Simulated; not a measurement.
# YFeO2, PBE +U with spin-orbit coupling: a self-consistent calculation at fixed positions

Program: an electronic-structure code (development build), plane waves with its own PAW datasets. The cell is a known structure type with other elements put in, then strained and with its atoms displaced. It was generated, and needn't be a real material.

## Input

Lengths are in Å, energies in eV and positions fractional. Keys for the starting density, mixing and convergence are left out.

```yaml
crystal:
  lattice:
    - [0.872575, -3.098236, -0.023423]
    - [4.955631, 3.054501, 0.016497]
    - [0.009068, -1.647605, 2.687448]
  atoms:
    - { symbol: "Y", position: [0.006646, 0.011087, 0.023857] }
    - { symbol: Fe, position: [0.488241, 0.501558, 0.497497], spin: 4, spin_axis: [0.00288, -0.52267, 0.85253] }
    - { symbol: O, position: [0.246107, 0.665052, 0.191018] }
    - { symbol: O, position: [0.794999, 0.318111, 0.738719] }
kpoints:
  mp_grid: { grid: [6, 3, 7], shift: [0.5, 0.5, 0.0] }
magnetization:
  noncollinear: true
  spin_orbit: true
scf:
  occupations: { method: gaussian, width: 0.0416 }
hamiltonian:
  pseudopotentials: { kind: paw_fr }
  xc: pbe
  hubbard:
    projectors: all-electron-ortho-atomic
    sites: [{ species: Fe, l: d, u_eff: 1.23 }]
basis:
  ecutwfc: 420
```

## Result

- Free energy: -9465.5503 eV per cell, -2366.3876 eV per atom (its zero depends on the PAW datasets)
- Energy extrapolated to zero smearing: -9465.5497 eV per cell
- Valence electrons: 39
- k-points at the start of the run: 126
- Spin: spinor wavefunctions
- Total spin moment of the cell: about (0.0, -1.3, 3.4) μB

Electrons near each atom are the smooth valence density's integral over a sphere (radii in Å: Y 1.40, Fe 1.40, O 0.95). The spheres may overlap, only waves up to 11 Å⁻¹ are summed, and the values aren't ionic charges. The spin moments are the program's own, under a smooth weight round each atom that overlaps its neighbours', so an atom can show some of a neighbour's spin and they needn't add up to the total.

| Atom | Electrons | Spin moment (x, y, z), μB |
|---|---|---|
| Y 1 | 9.04 | 0.00, 0.04, -0.12 |
| Fe 2 | 15.83 | -0.04, -1.19, 3.21 |
| O 3 | 5.70 | -0.01, -0.17, 0.45 |
| O 4 | 5.70 | -0.01, -0.13, 0.34 |

Eigenvalues of the Hubbard occupation matrices (spin and orbital together):

- Fe 2 3d: 0.09 0.09 0.17 0.19 0.79 0.97 0.98 0.98 0.99 0.99

Long-wave Fourier components of the smooth valence density, as its integral over the cell times exp(-iG·r), in electrons:

| h k l | d, Å | Re | Im |
|---|---|---|---|
| 0 1 0 | 5.527 | -10.8 | -0.73 |
| 0 2 0 | 2.763 | 10.7 | -1.42 |
| 1 0 0 | 2.752 | -4.79 | -1.16 |
| 1 -1 1 | 2.718 | -4.63 | -1.57 |
| 0 0 1 | 2.699 | -4.96 | -0.60 |
| 1 -1 0 | 2.647 | 7.34 | 2.43 |
| 1 0 1 | 2.616 | 7.02 | -0.62 |
| 0 1 -1 | 2.594 | 7.24 | 1.39 |
| 1 1 0 | 2.314 | 19.0 | -0.25 |
| 1 -2 1 | 2.293 | 18.7 | 0.78 |
| 0 1 1 | 2.286 | 18.6 | 0.84 |
| 1 -2 0 | 2.138 | -1.04 | -1.65 |
| 1 1 1 | 2.121 | -1.22 | -0.86 |
| 0 2 -1 | 2.106 | -1.00 | -0.18 |

This state isn't known to be the ground state.
